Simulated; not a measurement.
# Rh4Y2, a composed functional: a self-consistent calculation at fixed positions

Program: an electronic-structure code (development build), plane waves with its own PAW datasets. The cell is strained, with displaced atoms. It was generated, and needn't be a real material.

## Input

Lengths are in Å, energies in eV and positions fractional. Keys for the starting density, mixing and convergence are left out.

```yaml
crystal:
  lattice:
    - [-0.000571, 3.720963, 3.72417]
    - [3.72349, 0.002302, 3.721297]
    - [3.726069, 3.720669, -0.000277]
  atoms:
    - { symbol: Rh, position: [0.605758, 0.621515, 0.647192] }
    - { symbol: Rh, position: [0.106248, 0.631312, 0.61677] }
    - { symbol: Rh, position: [0.624956, 0.630338, 0.120248] }
    - { symbol: Rh, position: [0.652673, 0.115291, 0.63916] }
    - { symbol: "Y", position: [0.013196, 0.996384, 0.985326] }
    - { symbol: "Y", position: [0.25773, 0.249713, 0.279454] }
kpoints:
  mp_grid: { grid: [4, 4, 4], shift: [0.5, 0.5, 0.5] }
magnetization:
  spin_polarized: false
scf:
  occupations: { method: methfessel_paxton, width: 0.0197 }
  lower_state_search: "off"
hamiltonian:
  pseudopotentials: { kind: paw }
  xc: { exchange: slater, correlation: lyp }
basis:
  ecutwfc: 420
```

## Result

- Free energy: -32307.5898 eV per cell, -5384.5983 eV per atom (its zero depends on the PAW datasets)
- Energy extrapolated to zero smearing: -32307.5897 eV per cell
- Valence electrons: 90
- k-points at the start of the run: 32
- Spin: not polarised

Electrons near each atom are the smooth valence density's integral over a sphere (radii in Å: Rh 1.40, Y 1.40). The spheres may overlap, only waves up to 11 Å⁻¹ are summed, and the values aren't ionic charges.

| Atom | Electrons |
|---|---|
| Rh 1 | 16.47 |
| Rh 2 | 16.48 |
| Rh 3 | 16.44 |
| Rh 4 | 16.48 |
| Y 5 | 9.04 |
| Y 6 | 9.03 |

Long-wave Fourier components of the smooth valence density, as its integral over the cell times exp(-iG·r), in electrons:

| h k l | d, Å | Re | Im |
|---|---|---|---|
| 1 0 0 | 4.300 | -10.3 | 12.5 |
| 0 0 1 | 4.299 | -10.9 | 14.3 |
| 1 1 1 | 4.299 | -10.4 | -10.6 |
| 0 1 0 | 4.295 | -10.6 | 12.9 |
| 0 1 1 | 3.725 | -0.84 | 2.03 |
| 1 1 0 | 3.723 | 1.80 | -0.08 |
| 1 0 1 | 3.720 | -5.77 | 1.83 |
| 1 0 -1 | 2.634 | 8.34 | 1.11 |
| 1 1 2 | 2.633 | 7.87 | -1.21 |
| 2 1 1 | 2.632 | 8.29 | -8.46 |
| 1 2 1 | 2.632 | 8.67 | 0.85 |
| 1 -1 0 | 2.631 | 9.06 | 1.30 |
| 0 1 -1 | 2.630 | 8.64 | 0.35 |
| 0 1 2 | 2.247 | 15.9 | 14.7 |

This state isn't known to be the ground state.
